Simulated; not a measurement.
# O4Cu4Li4, a composed functional: a self-consistent calculation at fixed positions

Program: an electronic-structure code (development build), plane waves with its own PAW datasets. The cell is strained, with displaced atoms. It was generated, and needn't be a real material.

## Input

Lengths are in Å, energies in eV and positions fractional. Keys for the starting density, mixing and convergence are left out.

```yaml
crystal:
  lattice:
    - [0.071226, 0.015834, 3.886054]
    - [4.347776, -4.193392, 2.004933]
    - [4.267556, 4.184398, -1.845727]
  atoms:
    - { symbol: O, position: [0.028674, 0.267453, 0.32239] }
    - { symbol: O, position: [0.291147, 0.670402, 0.2897] }
    - { symbol: O, position: [0.981608, 0.680024, 0.703683] }
    - { symbol: O, position: [0.76156, 0.316318, 0.716043] }
    - { symbol: Cu, position: [0.197738, 0.9729, 0.299853] }
    - { symbol: Cu, position: [0.199558, 0.700829, 0.030359] }
    - { symbol: Cu, position: [0.825073, 0.02563, 0.70104] }
    - { symbol: Cu, position: [0.871638, 0.313119, 0.055865] }
    - { symbol: Li, position: [0.115948, 0.364292, 0.633692] }
    - { symbol: Li, position: [0.525112, 0.344105, 0.39088] }
    - { symbol: Li, position: [0.807135, 0.675723, 0.32592] }
    - { symbol: Li, position: [0.454421, 0.646998, 0.622061] }
kpoints:
  mp_grid: { grid: [5, 3, 3], shift: [0.0, 0.5, 0.5] }
magnetization:
  spin_polarized: false
scf:
  occupations: { method: fermi_dirac }
  lower_state_search: "off"
hamiltonian:
  pseudopotentials: { kind: paw }
  xc: { exchange: r2scan, correlation: pbe }
basis:
  ecutwfc: 500
```

## Result

- Free energy: -29619.4772 eV per cell, -2468.2898 eV per atom (its zero depends on the PAW datasets)
- Energy extrapolated to zero smearing: -29619.4772 eV per cell
- Valence electrons: 112
- k-points at the start of the run: 23
- Spin: not polarised

Electrons near each atom are the smooth valence density's integral over a sphere (radii in Å: O 0.95, Cu 1.40, Li 1.40). The spheres may overlap, only waves up to 11 Å⁻¹ are summed, and the values aren't ionic charges.

| Atom | Electrons |
|---|---|
| O 1 | 5.95 |
| O 2 | 6.01 |
| O 3 | 5.67 |
| O 4 | 5.78 |
| Cu 5 | 19.32 |
| Cu 6 | 19.80 |
| Cu 7 | 18.82 |
| Cu 8 | 19.49 |
| Li 9 | 4.08 |
| Li 10 | 3.49 |
| Li 11 | 3.36 |
| Li 12 | 3.45 |

Long-wave Fourier components of the smooth valence density, as the integral over the cell of the density times exp(-iG·r), in electrons:

| h k l | d, Å | Re | Im |
|---|---|---|---|
| 0 1 0 | 6.018 | 8.75 | 0.23 |
| 0 0 1 | 6.003 | 9.69 | -9.04 |
| 0 1 1 | 4.306 | -12.0 | 3.76 |
| 0 1 -1 | 4.197 | -18.7 | 0.74 |
| 1 1 0 | 3.590 | 39.7 | -8.21 |
| 1 0 0 | 3.536 | 34.8 | -4.25 |
| 1 1 -1 | 3.514 | 43.4 | 0.93 |
| 1 0 -1 | 3.493 | 42.9 | -2.80 |
| 0 2 0 | 3.009 | -9.78 | -0.47 |
| 0 0 2 | 3.002 | -14.4 | -13.9 |
| 1 1 1 | 2.777 | -16.8 | -6.28 |
| 1 2 0 | 2.769 | -16.7 | 5.60 |
| 1 0 1 | 2.737 | -21.3 | -3.14 |
| 1 2 -1 | 2.719 | -14.7 | -0.41 |

This state isn't known to be the ground state.
